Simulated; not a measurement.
# HoH6Ba2Re, r2SCAN: a self-consistent calculation at fixed positions

Program: an electronic-structure code (development build), plane waves with its own PAW datasets. The cell is a known structure type with other elements put in, at an estimated volume. It was generated, and needn't be a real material.

## Input

Lengths are in Å, energies in eV and positions fractional. Keys for the starting density, mixing and convergence are left out.

```yaml
crystal:
  lattice:
    - [0.0, 4.12125313, 4.12125313]
    - [4.12125313, 0.0, 4.12125313]
    - [4.12125313, 4.12125313, 0.0]
  atoms:
    - { symbol: Ho, position: [0.5, 0.5, 0.5] }
    - { symbol: H, position: [0.75, 0.25, 0.25] }
    - { symbol: H, position: [0.25, 0.75, 0.25] }
    - { symbol: H, position: [0.25, 0.75, 0.75] }
    - { symbol: H, position: [0.75, 0.25, 0.75] }
    - { symbol: H, position: [0.25, 0.25, 0.75] }
    - { symbol: H, position: [0.75, 0.75, 0.25] }
    - { symbol: Ba, position: [0.25, 0.25, 0.25] }
    - { symbol: Ba, position: [0.75, 0.75, 0.75] }
    - { symbol: Re, position: [0.0, 0.0, 0.0] }
kpoints:
  mp_grid: { grid: [4, 4, 4], shift: [0.0, 0.0, 0.0] }
magnetization:
  spin_polarized: true
scf:
  occupations: { method: fermi_dirac }
hamiltonian:
  pseudopotentials: { kind: paw }
  xc: r2scan
basis:
  ecutwfc: 500
```

## Result

- Free energy: -34238.6068 eV per cell, -3423.8607 eV per atom (its zero depends on the PAW datasets)
- Energy extrapolated to zero smearing: -34238.5102 eV per cell
- Valence electrons: 62
- k-points at the start of the run: 36 (the crystal's symmetry wasn't imposed)
- Spin: collinear
- Total spin moment of the cell: about 3.8 μB

Electrons near each atom are the smooth valence density's integral over a sphere (radii in Å: Ho 1.40, H 0.66, Ba 1.40, Re 1.40). The spheres may overlap, only waves up to 11 Å⁻¹ are summed, and the values aren't ionic charges. The spin moments are the program's own, from other spheres that don't overlap.

| Atom | Electrons | Spin moment, μB |
|---|---|---|
| Ho 1 | 19.22 | 3.18 |
| H 2 | 0.67 | 0.00 |
| H 3 | 0.67 | 0.00 |
| H 4 | 0.67 | 0.00 |
| H 5 | 0.67 | 0.00 |
| H 6 | 0.67 | 0.00 |
| H 7 | 0.67 | 0.00 |
| Ba 8 | 7.42 | 0.03 |
| Ba 9 | 7.42 | 0.03 |
| Re 10 | 13.38 | 0.06 |

Long-wave Fourier components of the smooth valence density, as its integral over the cell times exp(-iG·r), in electrons:

| h k l | d, Å | Re | Im |
|---|---|---|---|
| 0 0 1 | 4.759 | -5.40 | 0.00 |
| 0 1 0 | 4.759 | -5.38 | 0.00 |
| 1 0 0 | 4.759 | -5.40 | 0.00 |
| 1 1 1 | 4.759 | -5.40 | 0.00 |
| 0 1 1 | 4.121 | 17.9 | 0.00 |
| 1 0 1 | 4.121 | 17.9 | 0.00 |
| 1 1 0 | 4.121 | 17.9 | 0.00 |
| 0 1 -1 | 2.914 | 26.3 | 0.00 |
| 1 0 -1 | 2.914 | 26.3 | 0.00 |
| 1 1 2 | 2.914 | 26.3 | 0.00 |
| 1 2 1 | 2.914 | 26.3 | 0.00 |
| 1 -1 0 | 2.914 | 26.3 | 0.00 |
| 2 1 1 | 2.914 | 26.3 | 0.00 |
| 0 1 2 | 2.485 | -5.43 | 0.00 |

This state isn't known to be the ground state. An open f shell has many self-consistent states, and a run often ends in a higher one.
